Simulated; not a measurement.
# MnS4K4, LDA +U: a self-consistent calculation at fixed positions

Program: an electronic-structure code (development build), plane waves with its own PAW datasets. The cell is a crystal's, with a point defect. It was generated, and needn't be a real material.

## Input

Lengths are in Å, energies in eV and positions fractional. Keys for the starting density, mixing and convergence are left out.

```yaml
crystal:
  lattice:
    - [-0.027207, -0.038386, 5.922432]
    - [7.014689, -0.061357, -0.030523]
    - [3.465026, 6.231739, -3.015727]
  atoms:
    - { symbol: Mn, position: [0.802032, 0.970702, 0.036926] }
    - { symbol: S, position: [0.882268, 0.30259, 0.789789] }
    - { symbol: S, position: [0.087258, 0.684016, 0.193714] }
    - { symbol: S, position: [0.619972, 0.097914, 0.195776] }
    - { symbol: S, position: [0.382545, 0.931949, 0.780909] }
    - { symbol: K, position: [0.187051, 0.197673, 0.293718] }
    - { symbol: K, position: [0.872082, 0.799805, 0.737794] }
    - { symbol: K, position: [0.371066, 0.455425, 0.709649] }
    - { symbol: K, position: [0.61337, 0.527537, 0.2928] }
kpoints:
  mp_grid: { grid: [4, 3, 3], shift: [0.0, 0.5, 0.0] }
magnetization:
  spin_polarized: false
scf:
  occupations: { method: fermi_dirac }
  lower_state_search: "off"
hamiltonian:
  pseudopotentials: { kind: paw }
  xc: lda
  hubbard: { projectors: atomic, sites: [{ species: Mn, l: d, u_eff: 3.78 }] }
basis:
  ecutwfc: 420
```

## Result

- Free energy: -13306.5241 eV per cell, -1478.5027 eV per atom (its zero depends on the PAW datasets)
- Energy extrapolated to zero smearing: -13306.4337 eV per cell
- Valence electrons: 75
- k-points at the start of the run: 19
- Spin: not polarised

Electrons near each atom are the smooth valence density's integral over a sphere (radii in Å: Mn 1.40, S 1.32, K 1.40). The spheres may overlap, only waves up to 11 Å⁻¹ are summed, and the values aren't ionic charges.

| Atom | Electrons |
|---|---|
| Mn 1 | 14.45 |
| S 2 | 5.16 |
| S 3 | 5.32 |
| S 4 | 5.17 |
| S 5 | 5.11 |
| K 6 | 7.85 |
| K 7 | 7.86 |
| K 8 | 7.85 |
| K 9 | 7.85 |

Eigenvalues of the Hubbard occupation matrices (for one spin):

- Mn 1 3d: 0.37 0.46 0.51 0.84 0.96

Long-wave Fourier components of the smooth valence density, as its integral over the cell times exp(-iG·r), in electrons:

| h k l | d, Å | Re | Im |
|---|---|---|---|
| 0 0 1 | 6.242 | 12.4 | -2.31 |
| 0 1 0 | 6.162 | 8.57 | 0.70 |
| 0 1 1 | 6.069 | 11.1 | 1.83 |
| 1 0 -1 | 5.377 | 4.38 | 12.7 |
| 1 0 0 | 5.324 | 2.14 | 11.2 |
| 1 -1 -1 | 4.545 | -0.52 | 12.4 |
| 1 1 0 | 4.505 | 0.66 | 14.9 |
| 1 1 -1 | 3.690 | 4.21 | 12.1 |
| 1 -1 0 | 3.677 | 14.0 | 6.85 |
| 1 -1 -2 | 3.671 | -8.69 | 10.6 |
| 1 1 1 | 3.616 | -1.69 | 12.7 |
| 0 1 -1 | 3.607 | 18.8 | 5.02 |
| 0 1 2 | 3.551 | 18.3 | -2.44 |
| 0 2 1 | 3.507 | -11.9 | 0.96 |

This state isn't known to be the ground state.
